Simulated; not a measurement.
# C6H6, PBE: a self-consistent calculation at fixed positions

Program: an electronic-structure code (development build), plane waves with its own PAW datasets. The system is an isolated atom, molecule or cluster in a periodic box.

## Input

Lengths are in Å, energies in eV and positions fractional. Keys for the starting density, mixing and convergence are left out.

```yaml
crystal:
  lattice:
    - [10.756858, 0.0, 0.0]
    - [0.0, 12.398748, 0.0]
    - [0.0, 0.0, 12.036851]
  atoms:
    - { symbol: C, position: [0.490662084, 0.599513362, 0.546830065] }
    - { symbol: C, position: [0.56427003, 0.515196251, 0.594685221] }
    - { symbol: C, position: [0.571869931, 0.418916787, 0.542263446] }
    - { symbol: C, position: [0.501541648, 0.399681798, 0.448809664] }
    - { symbol: C, position: [0.429821243, 0.472140036, 0.397033184] }
    - { symbol: C, position: [0.420865451, 0.575742583, 0.446546729] }
    - { symbol: H, position: [0.482273988, 0.676054555, 0.586506055] }
    - { symbol: H, position: [0.615381948, 0.531726398, 0.666314888] }
    - { symbol: H, position: [0.626608608, 0.357287316, 0.577034987] }
    - { symbol: H, position: [0.50550851, 0.323945445, 0.410783197] }
    - { symbol: H, position: [0.381153082, 0.46119, 0.333685112] }
    - { symbol: H, position: [0.373391392, 0.642603431, 0.41845169] }
kpoints:
  mp_grid: { grid: [1, 1, 1], shift: [0.0, 0.0, 0.0] }
magnetization:
  spin_polarized: false
scf:
  occupations: { method: fermi_dirac }
  lower_state_search: "off"
hamiltonian:
  pseudopotentials: { kind: paw }
  xc: pbe
basis:
  ecutwfc: 420
```

## Result

- Free energy: -1600.1307 eV per cell, -133.3442 eV per atom (its zero depends on the PAW datasets)
- Energy extrapolated to zero smearing: -1600.1307 eV per cell
- Valence electrons: 30
- k-points at the start of the run: 1
- Spin: not polarised

Electrons near each atom are the smooth valence density's integral over a sphere (radii in Å: C 1.06, H 0.66). The spheres may overlap, only waves up to 11 Å⁻¹ are summed, and the values aren't ionic charges.

| Atom | Electrons |
|---|---|
| C 1 | 4.55 |
| C 2 | 4.75 |
| C 3 | 4.85 |
| C 4 | 4.88 |
| C 5 | 4.93 |
| C 6 | 4.61 |
| H 7 | 0.90 |
| H 8 | 0.94 |
| H 9 | 0.92 |
| H 10 | 0.94 |
| H 11 | 1.10 |
| H 12 | 0.95 |

Long-wave Fourier components of the smooth valence density, as its integral over the cell times exp(-iG·r), in electrons:

| h k l | d, Å | Re | Im |
|---|---|---|---|
| 0 1 0 | 12.399 | -24.8 | -0.48 |
| 0 0 1 | 12.037 | -25.4 | -0.56 |
| 1 0 0 | 10.757 | -26.2 | -0.56 |
| 0 1 1 | 8.636 | 19.5 | 0.85 |
| 0 1 -1 | 8.636 | 22.2 | -0.07 |
| 1 1 0 | 8.125 | 23.7 | 0.91 |
| 1 -1 0 | 8.125 | 19.4 | 0.01 |
| 1 0 1 | 8.021 | 18.0 | 0.83 |
| 1 0 -1 | 8.021 | 26.5 | -0.04 |
| 1 1 1 | 6.734 | -15.1 | -0.94 |
| 1 1 -1 | 6.734 | -25.6 | -0.44 |
| 1 -1 1 | 6.734 | -13.9 | -0.40 |
| 1 -1 -1 | 6.734 | -18.5 | 0.49 |
| 0 2 0 | 6.199 | 13.1 | 0.74 |

This state isn't known to be the ground state.
